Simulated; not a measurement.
# Si2F, r2SCAN: a self-consistent calculation at fixed positions

Program: an electronic-structure code (development build), plane waves with its own PAW datasets. The cell is a known structure type with other elements put in, at an estimated volume. It was generated, and needn't be a real material.

## Input

Lengths are in Å, energies in eV and positions fractional. Keys for the starting density, mixing and convergence are left out.

```yaml
crystal:
  lattice:
    - [1.735075, 3.005235, 0.0]
    - [-1.735075, 3.005235, 0.0]
    - [0.0, 0.0, 3.734775]
  atoms:
    - { symbol: Si, position: [0.3333, 0.3334, 0.5] }
    - { symbol: Si, position: [0.6666, 0.6667, 0.5] }
    - { symbol: F, position: [0.0, 0.0, 0.0] }
kpoints:
  mp_grid: { grid: [6, 6, 5], shift: [0.0, 0.0, 0.5] }
magnetization:
  spin_polarized: false
scf:
  occupations: { method: fermi_dirac }
  lower_state_search: "off"
hamiltonian:
  pseudopotentials: { kind: paw }
  xc: r2scan
basis:
  ecutwfc: 500
```

## Result

- Free energy: -2083.4654 eV per cell, -694.4885 eV per atom (its zero depends on the PAW datasets)
- Energy extrapolated to zero smearing: -2083.4449 eV per cell
- Valence electrons: 15
- k-points at the start of the run: 39
- Spin: not polarised

Electrons near each atom are the smooth valence density's integral over a sphere (radii in Å: Si 1.40, F 0.96). The spheres may overlap, only waves up to 11 Å⁻¹ are summed, and the values aren't ionic charges.

| Atom | Electrons |
|---|---|
| Si 1 | 4.25 |
| Si 2 | 4.25 |
| F 3 | 6.66 |

Long-wave Fourier components of the smooth valence density, as its integral over the cell times exp(-iG·r), in electrons:

| h k l | d, Å | Re | Im |
|---|---|---|---|
| 0 0 1 | 3.735 | 2.35 | 0.00 |
| 0 1 0 | 3.005 | 4.41 | 0.00 |
| 1 0 0 | 3.005 | 4.41 | 0.00 |
| 1 1 0 | 3.005 | 4.41 | 0.00 |
| 0 1 1 | 2.341 | 5.18 | 0.00 |
| 0 1 -1 | 2.341 | 5.18 | 0.00 |
| 1 0 1 | 2.341 | 5.18 | 0.00 |
| 1 0 -1 | 2.341 | 5.18 | 0.00 |
| 1 1 1 | 2.341 | 5.18 | 0.00 |
| 1 1 -1 | 2.341 | 5.18 | 0.00 |
| 0 0 2 | 1.867 | 4.18 | 0.00 |
| 1 -1 0 | 1.735 | 2.77 | 0.00 |
| 1 2 0 | 1.735 | 2.77 | 0.00 |
| 2 1 0 | 1.735 | 2.77 | 0.00 |

This state isn't known to be the ground state.
